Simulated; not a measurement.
# Rh3Sc, a composed functional: a self-consistent calculation at fixed positions

Program: an electronic-structure code (development build), plane waves with its own PAW datasets. The cell matches entry 1523573 of the Crystallography Open Database, at 1.041 times its volume per atom.

## Input

Lengths are in Å, energies in eV and positions fractional. Keys for the starting density, mixing and convergence are left out.

```yaml
crystal:
  lattice:
    - [3.961439, 0.0, 0.0]
    - [0.0, 3.961439, 0.0]
    - [0.0, 0.0, 3.961439]
  atoms:
    - { symbol: Rh, position: [0.0, 0.5, 0.5] }
    - { symbol: Rh, position: [0.5, 0.0, 0.5] }
    - { symbol: Rh, position: [0.5, 0.5, 0.0] }
    - { symbol: Sc, position: [0.0, 0.0, 0.0] }
kpoints:
  mp_grid: { grid: [3, 3, 3], shift: [0, 0, 0] }
magnetization:
  spin_polarized: false
scf:
  occupations: { method: fermi_dirac }
hamiltonian:
  pseudopotentials: { kind: paw }
  xc:
    exchange: pbe
    correlation: pbe
    exx: [{ coeff: 0.216, omega: 1.182 }, { coeff: 0.128 }]
basis:
  ecutwfc: 420
```

## Result

The hybrid ran on the mesh above. Its free energy and density were then corrected to a 5×5×5 mesh, by adding the change that a PBE run showed between the two meshes.

- Free energy: -21351.6191 eV per cell, -5337.9048 eV per atom (its zero depends on the PAW datasets)
- Valence electrons: 62
- k-points at the start of the run: 4
- Spin: not polarised

Electrons near each atom are the smooth valence density's integral over a sphere (radii in Å: Rh 1.40, Sc 1.40). The spheres may overlap, only waves up to 11 Å⁻¹ are summed, and the values aren't ionic charges.

| Atom | Electrons |
|---|---|
| Rh 1 | 16.30 |
| Rh 2 | 16.30 |
| Rh 3 | 16.30 |
| Sc 4 | 9.71 |

Long-wave Fourier components of the smooth valence density, as its integral over the cell times exp(-iG·r), in electrons:

| h k l | d, Å | Re | Im |
|---|---|---|---|
| 0 0 1 | 3.961 | -5.21 | 0.00 |
| 0 1 0 | 3.961 | -5.21 | 0.00 |
| 1 0 0 | 3.961 | -5.21 | 0.00 |
| 0 1 1 | 2.801 | -4.18 | 0.00 |
| 0 1 -1 | 2.801 | -4.18 | 0.00 |
| 1 0 1 | 2.801 | -4.18 | 0.00 |
| 1 0 -1 | 2.801 | -4.18 | 0.00 |
| 1 1 0 | 2.801 | -4.18 | 0.00 |
| 1 -1 0 | 2.801 | -4.18 | 0.00 |
| 1 1 1 | 2.287 | 28.8 | 0.00 |
| 1 1 -1 | 2.287 | 28.8 | 0.00 |
| 1 -1 1 | 2.287 | 28.8 | 0.00 |
| 1 -1 -1 | 2.287 | 28.8 | 0.00 |
| 0 0 2 | 1.981 | 23.7 | 0.00 |

This state isn't known to be the ground state.
